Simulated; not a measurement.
# U2Ru6, PBE +U: a self-consistent calculation at fixed positions

Program: an electronic-structure code (development build), plane waves with its own PAW datasets. The cell matches entry 1527902 of the Crystallography Open Database, at 1.037 times its volume per atom.

## Input

Lengths are in Å, energies in eV and positions fractional. Keys for the starting density, mixing and convergence are left out.

```yaml
crystal:
  lattice:
    - [4.02508198, 0.0, 0.0]
    - [0.0, 8.05016397, 0.0]
    - [0.0, 0.0, 4.02508198]
  atoms:
    - { symbol: U, position: [0.0, 0.0, 0.0] }
    - { symbol: U, position: [0.0, 0.5, 0.0] }
    - { symbol: Ru, position: [0.0, 0.25, 0.5] }
    - { symbol: Ru, position: [0.0, 0.75, 0.5] }
    - { symbol: Ru, position: [0.5, 0.0, 0.5] }
    - { symbol: Ru, position: [0.5, 0.5, 0.5] }
    - { symbol: Ru, position: [0.5, 0.25, 0.0] }
    - { symbol: Ru, position: [0.5, 0.75, 0.0] }
kpoints:
  mp_grid: { grid: [5, 3, 5], shift: [0.5, 0.0, 0.5] }
magnetization:
  spin_polarized: true
scf:
  occupations: { method: fermi_dirac }
hamiltonian:
  pseudopotentials: { kind: paw }
  xc: pbe
  hubbard:
    projectors: all-electron-ortho-atomic
    sites:
      - { species: Ru, l: d, u: 1.54, j: 0.75 }
      - { species: U, l: f, u: 3.26, j: 0.41 }
basis:
  ecutwfc: 420
```

## Result

- Free energy: -63445.5142 eV per cell, -7930.6893 eV per atom (its zero depends on the PAW datasets)
- Energy extrapolated to zero smearing: -63445.4039 eV per cell
- Valence electrons: 124
- k-points at the start of the run: 12
- Spin: collinear
- Total spin moment of the cell: about 0.5 μB

Electrons near each atom are the smooth valence density's integral over a sphere (radii in Å: U 1.40, Ru 1.40). The spheres may overlap, only waves up to 11 Å⁻¹ are summed, and the values aren't ionic charges. The spin moments are the program's own, from other spheres that don't overlap.

| Atom | Electrons | Spin moment, μB |
|---|---|---|
| U 1 | 11.21 | 1.51 |
| U 2 | 11.21 | 1.51 |
| Ru 3 | 15.31 | -0.47 |
| Ru 4 | 15.31 | -0.47 |
| Ru 5 | 15.31 | -0.49 |
| Ru 6 | 15.31 | -0.49 |
| Ru 7 | 15.31 | -0.47 |
| Ru 8 | 15.31 | -0.47 |

Long-wave Fourier components of the smooth valence density, as the integral over the cell of the density times exp(-iG·r), in electrons:

| h k l | d, Å | Re | Im |
|---|---|---|---|
| 0 2 0 | 4.025 | -7.75 | 0.00 |
| 0 0 1 | 4.025 | -7.75 | 0.00 |
| 1 0 0 | 4.025 | -7.75 | 0.00 |
| 0 2 1 | 2.846 | -8.54 | 0.00 |
| 0 2 -1 | 2.846 | -8.54 | 0.00 |
| 1 2 0 | 2.846 | -8.54 | 0.00 |
| 1 -2 0 | 2.846 | -8.54 | 0.00 |
| 1 0 1 | 2.846 | -8.55 | 0.00 |
| 1 0 -1 | 2.846 | -8.55 | 0.00 |
| 1 2 1 | 2.324 | 49.5 | 0.00 |
| 1 2 -1 | 2.324 | 49.5 | 0.00 |
| 1 -2 1 | 2.324 | 49.5 | 0.00 |
| 1 -2 -1 | 2.324 | 49.5 | 0.00 |
| 0 4 0 | 2.013 | 38.7 | 0.00 |

This state isn't known to be the ground state. An open f shell has many self-consistent states, and a run often ends in a higher one.
